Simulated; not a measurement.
# VF3Cs, a composed functional: a self-consistent calculation at fixed positions

Program: an electronic-structure code (development build), plane waves with its own PAW datasets. The cell is a known structure type with other elements put in, then strained and with its atoms displaced. It was generated, and needn't be a real material.

## Input

Lengths are in Å, energies in eV and positions fractional. Keys for the starting density, mixing and convergence are left out.

```yaml
crystal:
  lattice:
    - [4.460227, -0.047106, -0.038455]
    - [-0.047106, 4.442892, 0.089199]
    - [-0.038455, 0.089199, 4.302191]
  atoms:
    - { symbol: V, position: [0.494736, 0.492806, 0.497019], spin: 2.0 }
    - { symbol: F, position: [0.495152, 0.507781, 0.998148] }
    - { symbol: F, position: [0.003588, 0.505075, 0.505006] }
    - { symbol: F, position: [0.489722, 0.997466, 0.483944] }
    - { symbol: Cs, position: [0.009426, 0.015496, 0.003594] }
kpoints:
  mp_grid: { grid: [4, 4, 4], shift: [0, 0, 0] }
magnetization:
  spin_polarized: true
scf:
  occupations: { method: fermi_dirac }
hamiltonian:
  pseudopotentials: { kind: paw }
  xc:
    exchange: hjs_pbesol
    correlation: pbesol
    exx: { coeff: 0.339, omega: 0.293 }
basis:
  ecutwfc: 420
```

## Result

- Free energy: -10934.4855 eV per cell, -2186.8971 eV per atom (its zero depends on the PAW datasets)
- Energy extrapolated to zero smearing: -10934.4855 eV per cell
- Valence electrons: 43
- k-points at the start of the run: 36
- Spin: collinear
- Total spin moment of the cell: about 3.0 μB

Electrons near each atom are the smooth valence density's integral over a sphere (radii in Å: V 1.40, F 0.96, Cs 1.40). The spheres may overlap, only waves up to 11 Å⁻¹ are summed, and the values aren't ionic charges. The spin moments are the program's own, from other spheres that don't overlap.

| Atom | Electrons | Spin moment, μB |
|---|---|---|
| V 1 | 11.77 | 2.35 |
| F 2 | 6.75 | 0.02 |
| F 3 | 6.74 | 0.01 |
| F 4 | 6.74 | 0.01 |
| Cs 5 | 6.71 | 0.00 |

Long-wave Fourier components of the smooth valence density, as its integral over the cell times exp(-iG·r), in electrons:

| h k l | d, Å | Re | Im |
|---|---|---|---|
| 1 0 0 | 4.459 | -11.3 | -1.41 |
| 0 1 0 | 4.439 | -11.3 | -0.35 |
| 0 0 1 | 4.299 | -11.2 | -0.67 |
| 1 -1 0 | 3.179 | 6.25 | 0.15 |
| 0 1 1 | 3.153 | 6.18 | -0.65 |
| 1 0 -1 | 3.121 | 6.10 | -0.35 |
| 1 1 0 | 3.114 | 6.04 | -0.08 |
| 1 0 1 | 3.069 | 5.88 | 1.19 |
| 0 1 -1 | 3.028 | 5.86 | 0.81 |
| 1 -1 -1 | 2.608 | 9.81 | 0.65 |
| 1 1 1 | 2.542 | 9.45 | -0.64 |
| 1 -1 1 | 2.507 | 9.31 | 1.06 |
| 1 1 -1 | 2.502 | 9.36 | -1.06 |
| 2 0 0 | 2.229 | 21.1 | 0.94 |

This state isn't known to be the ground state.
